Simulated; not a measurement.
# Zr2Fe4, r2SCAN: a self-consistent calculation at fixed positions

Program: an electronic-structure code (development build), plane waves with its own PAW datasets. The cell is strained, with displaced atoms. It was generated, and needn't be a real material.

## Input

Lengths are in Å, energies in eV and positions fractional. Keys for the starting density, mixing and convergence are left out.

```yaml
crystal:
  lattice:
    - [-0.000537, 3.540819, 3.540794]
    - [3.538379, -0.000992, 3.541248]
    - [3.534269, 3.537163, 0.003119]
  atoms:
    - { symbol: Zr, position: [0.986596, 0.994173, 0.995535] }
    - { symbol: Zr, position: [0.245349, 0.25994, 0.242229] }
    - { symbol: Fe, position: [0.66904, 0.623124, 0.603451] }
    - { symbol: Fe, position: [0.140478, 0.589719, 0.624306] }
    - { symbol: Fe, position: [0.631743, 0.567911, 0.196467] }
    - { symbol: Fe, position: [0.646437, 0.120151, 0.573075] }
kpoints:
  mp_grid: { grid: [5, 5, 5], shift: [0.0, 0.0, 0.5] }
magnetization:
  spin_polarized: false
scf:
  occupations: { method: fermi_dirac, width: 0.0186 }
  lower_state_search: "off"
hamiltonian:
  pseudopotentials: { kind: paw }
  xc: r2scan
basis:
  ecutwfc: 500
```

## Result

- Free energy: -26331.4240 eV per cell, -4388.5707 eV per atom (its zero depends on the PAW datasets)
- Energy extrapolated to zero smearing: -26331.4212 eV per cell
- Valence electrons: 88
- k-points at the start of the run: 63
- Spin: not polarised

Electrons near each atom are the smooth valence density's integral over a sphere (radii in Å: Zr 1.40, Fe 1.40). The spheres may overlap, only waves up to 11 Å⁻¹ are summed, and the values aren't ionic charges.

| Atom | Electrons |
|---|---|
| Zr 1 | 10.06 |
| Zr 2 | 10.08 |
| Fe 3 | 16.06 |
| Fe 4 | 16.02 |
| Fe 5 | 16.24 |
| Fe 6 | 16.21 |

Long-wave Fourier components of the smooth valence density, as its integral over the cell times exp(-iG·r), in electrons:

| h k l | d, Å | Re | Im |
|---|---|---|---|
| 0 1 0 | 4.088 | -15.7 | 5.10 |
| 1 0 0 | 4.087 | -6.85 | 14.4 |
| 1 1 1 | 4.087 | -7.45 | -12.5 |
| 0 0 1 | 4.082 | -19.1 | 3.02 |
| 1 0 1 | 3.539 | 7.67 | -0.95 |
| 1 1 0 | 3.539 | 0.29 | 1.98 |
| 0 1 1 | 3.537 | 1.38 | 0.15 |
| 2 1 1 | 2.504 | 9.69 | 4.13 |
| 1 -1 0 | 2.503 | 8.56 | -1.34 |
| 1 2 1 | 2.503 | 8.60 | 5.05 |
| 0 1 -1 | 2.502 | 12.4 | -3.94 |
| 1 0 -1 | 2.501 | 8.12 | -11.4 |
| 1 1 2 | 2.500 | 9.20 | 13.3 |
| 2 0 1 | 2.135 | 16.1 | 16.9 |

This state isn't known to be the ground state.
